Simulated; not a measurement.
# Pb3V2H8, LDA: a self-consistent calculation at fixed positions

Program: an electronic-structure code (development build), plane waves with its own PAW datasets. The cell is a known structure type with other elements put in, then strained and with its atoms displaced. It was generated, and needn't be a real material.

## Input

Lengths are in Å, energies in eV and positions fractional. Keys for the starting density, mixing and convergence are left out.

```yaml
crystal:
  lattice:
    - [-7.177531, -0.003306, -0.002038]
    - [-2.015914, -2.936832, 3.964808]
    - [-2.01317, 2.958822, 3.982476]
  atoms:
    - { symbol: Pb, position: [0.003089, 0.986389, 0.028653] }
    - { symbol: Pb, position: [0.63024, 0.732246, 0.79992] }
    - { symbol: Pb, position: [0.38329, 0.168031, 0.297385] }
    - { symbol: V, position: [0.80252, 0.385395, 0.427859] }
    - { symbol: V, position: [0.222672, 0.572013, 0.634799] }
    - { symbol: H, position: [0.780022, 0.718528, 0.374228] }
    - { symbol: H, position: [0.240714, 0.669325, 0.21483] }
    - { symbol: H, position: [0.731596, 0.33031, 0.727526] }
    - { symbol: H, position: [0.276604, 0.276493, 0.700291] }
    - { symbol: H, position: [0.693058, 0.36026, 0.226534] }
    - { symbol: H, position: [0.286517, 0.775212, 0.650758] }
    - { symbol: H, position: [0.977787, 0.766486, 0.714102] }
    - { symbol: H, position: [0.061738, 0.270393, 0.239738] }
kpoints:
  mp_grid: { grid: [3, 4, 4], shift: [0.5, 0.5, 0.5] }
magnetization:
  spin_polarized: false
scf:
  occupations: { method: fermi_dirac }
  lower_state_search: "off"
hamiltonian:
  pseudopotentials: { kind: paw }
  xc: lda
basis:
  ecutwfc: 420
```

## Result

- Free energy: -40644.4497 eV per cell, -3126.4961 eV per atom (its zero depends on the PAW datasets)
- Energy extrapolated to zero smearing: -40644.3169 eV per cell
- Valence electrons: 76
- k-points at the start of the run: 24
- Spin: not polarised

Electrons near each atom are the smooth valence density's integral over a sphere (radii in Å: Pb 1.40, V 1.40, H 0.66). The spheres may overlap, only waves up to 11 Å⁻¹ are summed, and the values aren't ionic charges.

| Atom | Electrons |
|---|---|
| Pb 1 | 11.94 |
| Pb 2 | 11.97 |
| Pb 3 | 11.95 |
| V 4 | 12.59 |
| V 5 | 12.72 |
| H 6 | 0.69 |
| H 7 | 0.59 |
| H 8 | 0.79 |
| H 9 | 0.81 |
| H 10 | 0.68 |
| H 11 | 0.83 |
| H 12 | 0.65 |
| H 13 | 0.63 |

Long-wave Fourier components of the smooth valence density, as its integral over the cell times exp(-iG·r), in electrons:

| h k l | d, Å | Re | Im |
|---|---|---|---|
| 1 0 0 | 6.403 | 1.86 | -0.22 |
| 0 0 1 | 4.749 | -7.43 | 1.45 |
| 0 1 0 | 4.722 | -4.66 | 0.04 |
| 1 0 1 | 4.421 | 4.86 | 0.43 |
| 1 1 0 | 4.415 | 1.67 | -3.56 |
| 1 1 1 | 4.377 | 3.52 | 1.04 |
| 0 1 1 | 3.974 | -2.75 | -1.51 |
| 1 0 -1 | 3.404 | 4.62 | 2.94 |
| 1 -1 0 | 3.386 | 3.07 | -2.33 |
| 2 1 1 | 3.336 | -3.71 | 2.26 |
| 2 0 0 | 3.201 | -9.54 | 1.86 |
| 2 1 0 | 3.064 | 38.9 | 3.73 |
| 2 0 1 | 3.060 | 36.7 | -13.8 |
| 0 1 -1 | 2.948 | 34.4 | 14.1 |

This state isn't known to be the ground state.
